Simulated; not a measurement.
# Ge4Cu2Ni4, PBEsol: a self-consistent calculation at fixed positions

Program: an electronic-structure code (development build), plane waves with its own PAW datasets. The cell is a known structure type with other elements put in, then strained and with its atoms displaced. It was generated, and needn't be a real material.

## Input

Lengths are in Å, energies in eV and positions fractional. Keys for the starting density, mixing and convergence are left out.

```yaml
crystal:
  lattice:
    - [4.991684, -0.071041, -0.08918]
    - [-0.056656, 4.019727, 0.053777]
    - [-0.121408, 0.0918, 6.805001]
  atoms:
    - { symbol: Ge, position: [0.242951, 0.498356, 0.801508] }
    - { symbol: Ge, position: [0.749011, 0.483599, 0.203865] }
    - { symbol: Cu, position: [0.994613, 0.995193, 0.99856] }
    - { symbol: Cu, position: [0.503903, 0.998972, 0.997581] }
    - { symbol: Ni, position: [0.257096, 0.502751, 0.146283] }
    - { symbol: Ni, position: [0.756609, 0.487296, 0.848491] }
    - { symbol: Ni, position: [0.007755, 0.487464, 0.502667] }
    - { symbol: Ni, position: [0.487946, 0.521022, 0.498735] }
    - { symbol: Ge, position: [0.244298, 0.0062, 0.376945] }
    - { symbol: Ge, position: [0.738496, 0.002845, 0.619975] }
kpoints:
  mp_grid: { grid: [4, 5, 3], shift: [0.5, 0.0, 0.0] }
magnetization:
  spin_polarized: false
scf:
  occupations: { method: fermi_dirac, width: 0.037 }
  lower_state_search: "off"
hamiltonian:
  pseudopotentials: { kind: paw }
  xc: pbesol
basis:
  ecutwfc: 420
```

## Result

- Free energy: -53413.4918 eV per cell, -5341.3492 eV per atom (its zero depends on the PAW datasets)
- Energy extrapolated to zero smearing: -53413.4809 eV per cell
- Valence electrons: 166
- k-points at the start of the run: 30
- Spin: not polarised

Electrons near each atom are the smooth valence density's integral over a sphere (radii in Å: Ge 1.40, Cu 1.40, Ni 1.38). The spheres may overlap, only waves up to 11 Å⁻¹ are summed, and the values aren't ionic charges.

| Atom | Electrons |
|---|---|
| Ge 1 | 13.13 |
| Ge 2 | 13.07 |
| Cu 3 | 18.69 |
| Cu 4 | 18.68 |
| Ni 5 | 17.92 |
| Ni 6 | 17.91 |
| Ni 7 | 18.02 |
| Ni 8 | 18.03 |
| Ge 9 | 12.97 |
| Ge 10 | 12.95 |

Long-wave Fourier components of the smooth valence density, as its integral over the cell times exp(-iG·r), in electrons:

| h k l | d, Å | Re | Im |
|---|---|---|---|
| 0 0 1 | 6.800 | 11.3 | 0.61 |
| 1 0 0 | 4.988 | -0.01 | -1.02 |
| 1 0 -1 | 4.091 | 19.2 | 0.92 |
| 0 1 0 | 4.018 | -28.4 | -1.44 |
| 1 0 1 | 3.956 | -18.3 | 3.01 |
| 0 1 1 | 3.499 | 21.4 | -0.74 |
| 0 1 -1 | 3.420 | 21.1 | -0.55 |
| 0 0 2 | 3.400 | 35.1 | 0.79 |
| 1 -1 0 | 3.172 | -2.94 | 5.34 |
| 1 1 0 | 3.087 | 1.31 | 0.02 |
| 1 -1 -1 | 2.923 | 8.78 | -0.84 |
| 1 0 -2 | 2.857 | -4.31 | -3.25 |
| 1 -1 1 | 2.828 | -10.1 | -5.86 |
| 1 1 -1 | 2.813 | 10.6 | 5.28 |

This state isn't known to be the ground state.
